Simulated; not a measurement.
# U2Si6, r2SCAN: a self-consistent calculation at fixed positions

Program: an electronic-structure code (development build), plane waves with its own PAW datasets. The cell matches entry 1539619 of the Crystallography Open Database, at 1.010 times its volume per atom.

## Input

Lengths are in Å, energies in eV and positions fractional. Keys for the starting density, mixing and convergence are left out.

```yaml
crystal:
  lattice:
    - [4.04984014, 4.04984014, 0.0]
    - [4.04984014, -4.04984014, 0.0]
    - [0.0, 0.0, 4.04984014]
  atoms:
    - { symbol: U, position: [0.0, 0.0, 0.0], spin: 2.0 }
    - { symbol: U, position: [0.5, 0.5, 0.0], spin: -2.0 }
    - { symbol: Si, position: [0.25, 0.75, 0.5] }
    - { symbol: Si, position: [0.75, 0.25, 0.5] }
    - { symbol: Si, position: [0.25, 0.25, 0.5] }
    - { symbol: Si, position: [0.75, 0.75, 0.5] }
    - { symbol: Si, position: [0.0, 0.5, 0.0] }
    - { symbol: Si, position: [0.5, 0.0, 0.0] }
kpoints:
  mp_grid: { grid: [3, 3, 5], shift: [0.0, 0.0, 0.0] }
magnetization:
  spin_polarized: true
scf:
  occupations: { method: fermi_dirac, width: 0.0764 }
hamiltonian:
  pseudopotentials: { kind: paw }
  xc: r2scan
basis:
  ecutwfc: 500
```

## Result

- Free energy: -32034.9238 eV per cell, -4004.3655 eV per atom (its zero depends on the PAW datasets)
- Energy extrapolated to zero smearing: -32034.8735 eV per cell
- Valence electrons: 52
- k-points at the start of the run: 9
- Spin: collinear
- Total spin moment of the cell: about 0.0 μB

Electrons near each atom are the smooth valence density's integral over a sphere (radii in Å: U 1.40, Si 1.40). The spheres may overlap, only waves up to 11 Å⁻¹ are summed, and the values aren't ionic charges. The spin moments are the program's own, from other spheres that don't overlap.

| Atom | Electrons | Spin moment, μB |
|---|---|---|
| U 1 | 11.16 | 1.27 |
| U 2 | 11.16 | -1.27 |
| Si 3 | 3.45 | 0.00 |
| Si 4 | 3.45 | 0.00 |
| Si 5 | 3.45 | 0.00 |
| Si 6 | 3.45 | 0.00 |
| Si 7 | 3.45 | 0.00 |
| Si 8 | 3.45 | 0.00 |

Long-wave Fourier components of the smooth valence density, as the integral over the cell of the density times exp(-iG·r), in electrons:

| h k l | d, Å | Re | Im |
|---|---|---|---|
| 0 0 1 | 4.050 | 12.4 | 0.00 |
| 1 1 0 | 4.050 | 12.5 | 0.00 |
| 1 -1 0 | 4.050 | 12.5 | 0.00 |
| 0 2 0 | 2.864 | 7.99 | 0.00 |
| 1 1 1 | 2.864 | 7.95 | 0.00 |
| 1 1 -1 | 2.864 | 7.95 | 0.00 |
| 1 -1 1 | 2.864 | 7.95 | 0.00 |
| 1 -1 -1 | 2.864 | 7.95 | 0.00 |
| 2 0 0 | 2.864 | 7.99 | 0.00 |
| 0 2 1 | 2.338 | 8.23 | 0.00 |
| 0 2 -1 | 2.338 | 8.23 | 0.00 |
| 2 0 1 | 2.338 | 8.23 | 0.00 |
| 2 0 -1 | 2.338 | 8.23 | 0.00 |
| 0 0 2 | 2.025 | 4.06 | 0.00 |

This state isn't known to be the ground state. An open f shell has many self-consistent states, and a run often ends in a higher one.
